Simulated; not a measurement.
# BrCl2S, HSE06: a self-consistent calculation at fixed positions

Program: an electronic-structure code (development build), plane waves with its own PAW datasets. The system is an isolated atom, molecule or cluster in a periodic box.

## Input

Lengths are in Å, energies in eV and positions fractional. Keys for the starting density, mixing and convergence are left out.

```yaml
crystal:
  lattice:
    - [12.747918, 0.0, 0.0]
    - [0.0, 12.760725, 0.0]
    - [0.0, 0.0, 11.852005]
  atoms:
    - { symbol: Br, position: [0.539888391, 0.518790899, 0.454360634] }
    - { symbol: Cl, position: [0.610201319, 0.610592539, 0.580735771] }
    - { symbol: Cl, position: [0.389798681, 0.590869385, 0.419264229] }
    - { symbol: S, position: [0.507858857, 0.389407461, 0.516210804] }
kpoints:
  mp_grid: { grid: [1, 1, 1], shift: [0, 0, 0] }
magnetization:
  spin_polarized: false
scf:
  occupations: { method: gaussian, width: 0.0551 }
hamiltonian:
  pseudopotentials: { kind: paw }
  xc: hse06
basis:
  ecutwfc: 420
```

## Result

- Free energy: -5842.7923 eV per cell, -1460.6981 eV per atom (its zero depends on the PAW datasets)
- Valence electrons: 27
- k-points at the start of the run: 1
- Spin: not polarised

Electrons near each atom are the smooth valence density's integral over a sphere (radii in Å: Br 1.40, Cl 1.28, S 1.32). The spheres may overlap, only waves up to 11 Å⁻¹ are summed, and the values aren't ionic charges.

| Atom | Electrons |
|---|---|
| Br 1 | 6.93 |
| Cl 2 | 6.29 |
| Cl 3 | 6.26 |
| S 4 | 5.67 |

Long-wave Fourier components of the smooth valence density, as its integral over the cell times exp(-iG·r), in electrons:

| h k l | d, Å | Re | Im |
|---|---|---|---|
| 0 1 0 | 12.761 | -21.7 | 5.13 |
| 1 0 0 | 12.748 | -22.4 | 1.80 |
| 0 0 1 | 11.852 | -23.6 | -1.22 |
| 1 1 0 | 9.019 | 17.8 | -4.47 |
| 1 -1 0 | 9.019 | 18.5 | 1.81 |
| 0 1 1 | 8.684 | 19.3 | -2.47 |
| 0 1 -1 | 8.684 | 18.8 | -5.40 |
| 1 0 1 | 8.680 | 16.1 | -0.56 |
| 1 0 -1 | 8.680 | 23.4 | -2.77 |
| 1 1 1 | 7.177 | -13.2 | 0.03 |
| 1 1 -1 | 7.177 | -18.2 | 7.06 |
| 1 -1 1 | 7.177 | -13.2 | -0.11 |
| 1 -1 -1 | 7.177 | -19.3 | -1.98 |
| 0 2 0 | 6.380 | 9.81 | -7.74 |

This state isn't known to be the ground state.
